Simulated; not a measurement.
# P4W2, PBE: a self-consistent calculation at fixed positions

Program: an electronic-structure code (development build), plane waves with its own PAW datasets. The cell is strained, with displaced atoms. It was generated, and needn't be a real material.

## Input

Lengths are in Å, energies in eV and positions fractional. Keys for the starting density, mixing and convergence are left out.

```yaml
crystal:
  lattice:
    - [-0.002033, 3.216037, 0.0041]
    - [4.301977, -1.610746, -0.002811]
    - [-0.595571, 1.599975, -6.583987]
  atoms:
    - { symbol: P, position: [0.173307, 0.265972, 0.985999] }
    - { symbol: P, position: [0.887293, 0.75476, 0.020197] }
    - { symbol: P, position: [0.593675, 0.81845, 0.596822] }
    - { symbol: P, position: [0.406169, 0.175056, 0.367352] }
    - { symbol: W, position: [0.847258, 0.414625, 0.700053] }
    - { symbol: W, position: [0.162333, 0.59044, 0.289567] }
kpoints:
  mp_grid: { grid: [6, 4, 3], shift: [0.5, 0.0, 0.5] }
magnetization:
  spin_polarized: false
scf:
  occupations: { method: fermi_dirac }
  lower_state_search: "off"
hamiltonian:
  pseudopotentials: { kind: paw }
  xc: pbe
basis:
  ecutwfc: 420
```

## Result

- Free energy: -23794.2233 eV per cell, -3965.7039 eV per atom (its zero depends on the PAW datasets)
- Energy extrapolated to zero smearing: -23794.1922 eV per cell
- Valence electrons: 48
- k-points at the start of the run: 36
- Spin: not polarised

Electrons near each atom are the smooth valence density's integral over a sphere (radii in Å: P 1.39, W 1.40). The spheres may overlap, only waves up to 11 Å⁻¹ are summed, and the values aren't ionic charges.

| Atom | Electrons |
|---|---|
| P 1 | 4.96 |
| P 2 | 4.90 |
| P 3 | 4.79 |
| P 4 | 4.77 |
| W 5 | 12.57 |
| W 6 | 12.78 |

Long-wave Fourier components of the smooth valence density, as its integral over the cell times exp(-iG·r), in electrons:

| h k l | d, Å | Re | Im |
|---|---|---|---|
| 0 0 1 | 6.586 | -4.71 | -1.04 |
| 0 1 0 | 4.284 | -14.6 | 0.35 |
| 0 1 -1 | 3.748 | -4.18 | 0.11 |
| 0 1 1 | 3.452 | 8.64 | -0.35 |
| 0 0 2 | 3.293 | -9.12 | -0.95 |
| 1 0 0 | 2.956 | 7.21 | -0.66 |
| 1 -1 1 | 2.955 | 9.33 | -0.37 |
| 1 -1 0 | 2.918 | -9.95 | -0.12 |
| 1 0 1 | 2.912 | -10.5 | -0.43 |
| 0 1 -2 | 2.732 | 9.95 | -0.59 |
| 1 0 -1 | 2.522 | 10.9 | -0.89 |
| 1 -1 2 | 2.518 | 9.76 | 0.54 |
| 0 1 2 | 2.504 | 7.51 | 0.69 |
| 1 -1 -1 | 2.451 | 0.84 | -0.26 |

This state isn't known to be the ground state.
